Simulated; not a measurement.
# Ge2Br6, PBE: a self-consistent calculation at fixed positions

Program: an electronic-structure code (development build), plane waves with its own PAW datasets. The cell is a known structure type with other elements put in, then strained and with its atoms displaced. It was generated, and needn't be a real material.

## Input

Lengths are in Å, energies in eV and positions fractional. Keys for the starting density, mixing and convergence are left out.

```yaml
crystal:
  lattice:
    - [3.358321, 5.711572, 0.069236]
    - [3.197121, -5.618324, -0.146598]
    - [2.218914, -0.084877, -6.241516]
  atoms:
    - { symbol: Ge, position: [0.140446, 0.86374, 0.488845] }
    - { symbol: Ge, position: [0.77559, 0.155614, 0.527733] }
    - { symbol: Br, position: [0.577874, 0.88144, 0.299161] }
    - { symbol: Br, position: [0.054371, 0.40041, 0.774105] }
    - { symbol: Br, position: [0.426559, 0.00053, 0.774301] }
    - { symbol: Br, position: [0.95635, 0.555177, 0.261834] }
    - { symbol: Br, position: [0.823779, 0.826889, 0.731594] }
    - { symbol: Br, position: [0.244034, 0.173789, 0.248779] }
kpoints:
  mp_grid: { grid: [4, 4, 3], shift: [0.0, 0.5, 0.0] }
magnetization:
  spin_polarized: false
scf:
  occupations: { method: gaussian, width: 0.2251 }
  lower_state_search: "off"
hamiltonian:
  pseudopotentials: { kind: paw }
  xc: pbe
basis:
  ecutwfc: 420
```

## Result

- Free energy: -25289.8281 eV per cell, -3161.2285 eV per atom (its zero depends on the PAW datasets)
- Energy extrapolated to zero smearing: -25289.7539 eV per cell
- Valence electrons: 70
- k-points at the start of the run: 24
- Spin: not polarised

Electrons near each atom are the smooth valence density's integral over a sphere (radii in Å: Ge 1.40, Br 1.40). The spheres may overlap, only waves up to 11 Å⁻¹ are summed, and the values aren't ionic charges.

| Atom | Electrons |
|---|---|
| Ge 1 | 13.32 |
| Ge 2 | 13.06 |
| Br 3 | 6.06 |
| Br 4 | 6.01 |
| Br 5 | 6.17 |
| Br 6 | 6.10 |
| Br 7 | 6.17 |
| Br 8 | 6.40 |

Long-wave Fourier components of the smooth valence density, as its integral over the cell times exp(-iG·r), in electrons:

| h k l | d, Å | Re | Im |
|---|---|---|---|
| 0 0 1 | 6.212 | -25.7 | 1.45 |
| 1 -1 0 | 5.660 | -14.8 | -1.73 |
| 1 0 0 | 5.494 | 12.9 | 1.82 |
| 0 1 0 | 5.314 | 19.2 | 1.31 |
| 1 0 1 | 4.882 | -13.0 | -2.60 |
| 0 1 1 | 4.875 | -13.5 | 1.01 |
| 1 -1 -1 | 4.265 | 13.5 | 4.92 |
| 1 -1 1 | 4.106 | 4.71 | 0.27 |
| 1 0 -1 | 3.624 | -3.93 | -4.57 |
| 0 1 -1 | 3.523 | -14.4 | -3.02 |
| 2 -1 0 | 3.274 | -17.9 | -11.1 |
| 1 1 1 | 3.237 | -21.5 | -2.15 |
| 1 -2 0 | 3.160 | -13.8 | -7.20 |
| 0 1 2 | 3.153 | 5.17 | -1.44 |

This state isn't known to be the ground state.
